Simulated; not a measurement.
# KYb2S4, PBEsol +U: a self-consistent calculation at fixed positions

Program: an electronic-structure code (development build), plane waves with its own PAW datasets. The cell is a crystal's, with a point defect. It was generated, and needn't be a real material.

## Input

Lengths are in Å, energies in eV and positions fractional. Keys for the starting density, mixing and convergence are left out.

```yaml
crystal:
  lattice:
    - [5.69842, 3.400184, 0.003259]
    - [-1.851308, 3.316759, -0.024544]
    - [0.001429, -2.262355, 7.05018]
  atoms:
    - { symbol: K, position: [0.990316, 0.026075, 0.004105], spin: 0.0 }
    - { symbol: Yb, position: [0.223306, 0.774091, 0.515888], spin: 1.0 }
    - { symbol: Yb, position: [0.744636, 0.226283, 0.500956], spin: -1.0 }
    - { symbol: S, position: [0.133114, 0.349906, 0.695125], spin: 0.0 }
    - { symbol: S, position: [0.614156, 0.860745, 0.723688], spin: 0.0 }
    - { symbol: S, position: [0.375134, 0.103171, 0.289629], spin: 0.0 }
    - { symbol: S, position: [0.841563, 0.67054, 0.309273], spin: 0.0 }
kpoints:
  mp_grid: { grid: [3, 5, 3], shift: [0.5, 0.0, 0.5] }
magnetization:
  spin_polarized: true
scf:
  occupations: { method: fermi_dirac, width: 0.033 }
hamiltonian:
  pseudopotentials: { kind: paw }
  xc: pbesol
  hubbard:
    projectors: all-electron-ortho-atomic
    sites: [{ species: Yb, l: f, u_eff: 4.03 }]
basis:
  ecutwfc: 420
```

## Result

- Free energy: -32415.9964 eV per cell, -4630.8566 eV per atom (its zero depends on the PAW datasets)
- Energy extrapolated to zero smearing: -32415.9897 eV per cell
- Valence electrons: 81
- k-points at the start of the run: 23
- Spin: collinear
- Total spin moment of the cell: about 0.0 μB

Electrons near each atom are the smooth valence density's integral over a sphere (radii in Å: K 1.40, Yb 1.40, S 1.32). The spheres may overlap, only waves up to 11 Å⁻¹ are summed, and the values aren't ionic charges. The spin moments are the program's own, from other spheres that don't overlap.

| Atom | Electrons | Spin moment, μB |
|---|---|---|
| K 1 | 7.88 | 0.00 |
| Yb 2 | 22.21 | 0.75 |
| Yb 3 | 22.20 | -0.75 |
| S 4 | 5.51 | 0.02 |
| S 5 | 5.24 | -0.06 |
| S 6 | 5.23 | 0.07 |
| S 7 | 5.46 | -0.02 |

Long-wave Fourier components of the smooth valence density, as its integral over the cell times exp(-iG·r), in electrons:

| h k l | d, Å | Re | Im |
|---|---|---|---|
| 0 0 1 | 7.038 | -41.8 | 2.26 |
| 1 0 0 | 6.554 | 9.20 | 1.01 |
| 1 0 -1 | 5.213 | 1.10 | -0.36 |
| 1 0 1 | 4.466 | 5.83 | 0.52 |
| 0 1 -1 | 3.678 | 1.48 | -0.21 |
| 0 1 0 | 3.654 | 12.6 | -0.16 |
| 0 0 2 | 3.519 | 29.9 | -3.41 |
| 1 0 -2 | 3.321 | 13.6 | 2.08 |
| 1 1 -1 | 3.301 | -25.6 | -5.35 |
| 2 0 0 | 3.277 | -29.0 | -6.37 |
| 1 -1 0 | 3.211 | -25.9 | -1.84 |
| 1 1 0 | 3.172 | 27.2 | 1.87 |
| 2 0 -1 | 3.163 | 27.0 | 7.70 |
| 1 -1 1 | 3.120 | 27.0 | 2.57 |

This state isn't known to be the ground state.
